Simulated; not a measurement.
# GaNb4S8, r2SCAN: a self-consistent calculation at fixed positions

Program: an electronic-structure code (development build), plane waves with its own PAW datasets. The cell is a slab in vacuum. It was generated, and needn't be a real material.

## Input

Lengths are in Å, energies in eV and positions fractional. Keys for the starting density, mixing and convergence are left out.

```yaml
crystal:
  lattice:
    - [6.921298, 0.0, 0.0]
    - [-0.042914, 9.64977, 0.0]
    - [0.0, 0.0, 18.98519423]
  atoms:
    - { symbol: Ga, position: [0.381942, 0.401224, 0.55193294] }
    - { symbol: Nb, position: [0.603833, 0.007462, 0.5522827] }
    - { symbol: Nb, position: [0.900269, 0.287448, 0.44771731] }
    - { symbol: Nb, position: [0.177598, 0.001627, 0.55025012] }
    - { symbol: Nb, position: [0.386143, 0.793465, 0.47418979] }
    - { symbol: S, position: [0.128924, 0.768418, 0.55130578] }
    - { symbol: S, position: [0.393605, 0.029793, 0.45481821] }
    - { symbol: S, position: [0.66363, 0.763718, 0.55045799] }
    - { symbol: S, position: [0.89264, 0.5366, 0.46362889] }
    - { symbol: S, position: [0.129813, 0.26305, 0.54909087] }
    - { symbol: S, position: [0.403187, 0.529419, 0.45378808] }
    - { symbol: S, position: [0.656648, 0.261837, 0.55203581] }
    - { symbol: S, position: [0.891063, 0.030904, 0.46745638] }
kpoints:
  mp_grid: { grid: [3, 2, 1], shift: [0.0, 0.0, 0.0] }
magnetization:
  spin_polarized: false
scf:
  occupations: { method: cold, width: 0.0366 }
  lower_state_search: "off"
hamiltonian:
  pseudopotentials: { kind: paw }
  xc: r2scan
efield:
  axis: 3
  dipole_correction: true
basis:
  ecutwfc: 500
```

## Result

- Free energy: -29293.4582 eV per cell, -2253.3429 eV per atom (its zero depends on the PAW datasets)
- Energy extrapolated to zero smearing: -29293.4572 eV per cell
- Valence electrons: 113
- k-points at the start of the run: 4
- Spin: not polarised

Electrons near each atom are the smooth valence density's integral over a sphere (radii in Å: Ga 1.40, Nb 1.40, S 1.32). The spheres may overlap, only waves up to 11 Å⁻¹ are summed, and the values aren't ionic charges.

| Atom | Electrons |
|---|---|
| Ga 1 | 12.15 |
| Nb 2 | 11.38 |
| Nb 3 | 11.09 |
| Nb 4 | 11.49 |
| Nb 5 | 11.48 |
| S 6 | 5.50 |
| S 7 | 5.65 |
| S 8 | 5.35 |
| S 9 | 5.11 |
| S 10 | 5.46 |
| S 11 | 5.28 |
| S 12 | 5.38 |
| S 13 | 5.41 |

Long-wave Fourier components of the smooth valence density, as the integral over the cell of the density times exp(-iG·r), in electrons:

| h k l | d, Å | Re | Im |
|---|---|---|---|
| 0 0 1 | 18.985 | -106 | 7.53 |
| 0 1 0 | 9.650 | 14.4 | -7.65 |
| 0 0 2 | 9.493 | 87.3 | -13.3 |
| 0 1 1 | 8.602 | -12.9 | 11.6 |
| 0 1 -1 | 8.602 | -14.3 | 1.92 |
| 1 0 0 | 6.921 | -10.9 | -10.5 |
| 0 1 2 | 6.767 | 9.90 | -12.8 |
| 0 1 -2 | 6.767 | 12.8 | 4.26 |
| 1 0 1 | 6.503 | 13.9 | 5.50 |
| 1 0 -1 | 6.503 | 6.73 | 14.6 |
| 0 0 3 | 6.328 | -61.2 | 16.3 |
| 1 -1 0 | 5.636 | -8.79 | 9.59 |
| 1 1 0 | 5.612 | 6.88 | -10.6 |
| 1 0 2 | 5.593 | -15.4 | -0.58 |

This state isn't known to be the ground state.
